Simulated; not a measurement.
# C10Sn6, r2SCAN: a self-consistent calculation at fixed positions

Program: an electronic-structure code (development build), plane waves with its own PAW datasets. The cell is a known structure type with other elements put in, at an estimated volume. It was generated, and needn't be a real material.

## Input

Lengths are in Å, energies in eV and positions fractional. Keys for the starting density, mixing and convergence are left out.

```yaml
crystal:
  lattice:
    - [7.071344, 0.0, 0.0]
    - [-3.535672, 6.123966, 0.0]
    - [0.0, 0.0, 5.188296]
  atoms:
    - { symbol: C, position: [0.3333, 0.6667, 0.0] }
    - { symbol: C, position: [0.6666, 0.3333, 0.5] }
    - { symbol: C, position: [0.6667, 0.3333, 0.0] }
    - { symbol: C, position: [0.3334, 0.6667, 0.5] }
    - { symbol: C, position: [0.238, 0.0, 0.25] }
    - { symbol: C, position: [0.238, 0.238, 0.75] }
    - { symbol: C, position: [0.0, 0.238, 0.25] }
    - { symbol: C, position: [0.762, 0.0, 0.75] }
    - { symbol: C, position: [0.762, 0.762, 0.25] }
    - { symbol: C, position: [0.0, 0.762, 0.75] }
    - { symbol: Sn, position: [0.606, 0.0, 0.25] }
    - { symbol: Sn, position: [0.606, 0.606, 0.75] }
    - { symbol: Sn, position: [0.0, 0.606, 0.25] }
    - { symbol: Sn, position: [0.394, 0.0, 0.75] }
    - { symbol: Sn, position: [0.394, 0.394, 0.25] }
    - { symbol: Sn, position: [0.0, 0.394, 0.75] }
kpoints:
  mp_grid: { grid: [3, 3, 4], shift: [0.0, 0.0, 0.0] }
magnetization:
  spin_polarized: false
scf:
  occupations: { method: tetrahedron }
  lower_state_search: "off"
hamiltonian:
  pseudopotentials: { kind: paw }
  xc: r2scan
basis:
  ecutwfc: 500
```

## Result

- Free energy: -38703.3593 eV per cell, -2418.9600 eV per atom (its zero depends on the PAW datasets)
- Valence electrons: 124
- k-points at the start of the run: 14
- Spin: not polarised

Electrons near each atom are the smooth valence density's integral over a sphere (radii in Å: C 1.06, Sn 1.40). The spheres may overlap, only waves up to 11 Å⁻¹ are summed, and the values aren't ionic charges.

| Atom | Electrons |
|---|---|
| C 1 | 3.39 |
| C 2 | 3.39 |
| C 3 | 3.39 |
| C 4 | 3.39 |
| C 5 | 3.24 |
| C 6 | 3.24 |
| C 7 | 3.24 |
| C 8 | 3.24 |
| C 9 | 3.24 |
| C 10 | 3.24 |
| Sn 11 | 12.19 |
| Sn 12 | 12.20 |
| Sn 13 | 12.20 |
| Sn 14 | 12.19 |
| Sn 15 | 12.20 |
| Sn 16 | 12.20 |

Long-wave Fourier components of the smooth valence density, as its integral over the cell times exp(-iG·r), in electrons:

| h k l | d, Å | Re | Im |
|---|---|---|---|
| 0 1 0 | 6.124 | -12.5 | 0.00 |
| 1 0 0 | 6.124 | -12.5 | 0.00 |
| 1 -1 0 | 6.124 | -12.5 | 0.00 |
| 1 1 0 | 3.536 | -18.2 | 0.00 |
| 1 -2 0 | 3.536 | -18.2 | 0.00 |
| 2 -1 0 | 3.536 | -18.2 | 0.00 |
| 0 2 0 | 3.062 | 15.1 | 0.00 |
| 2 0 0 | 3.062 | 15.1 | 0.00 |
| 2 -2 0 | 3.062 | 15.1 | 0.00 |
| 1 1 1 | 2.922 | 26.9 | 0.00 |
| 1 1 -1 | 2.922 | -26.9 | 0.00 |
| 1 -2 1 | 2.922 | 26.9 | 0.00 |
| 1 -2 -1 | 2.922 | -26.9 | 0.00 |
| 2 -1 1 | 2.922 | -26.9 | 0.00 |

This state isn't known to be the ground state.
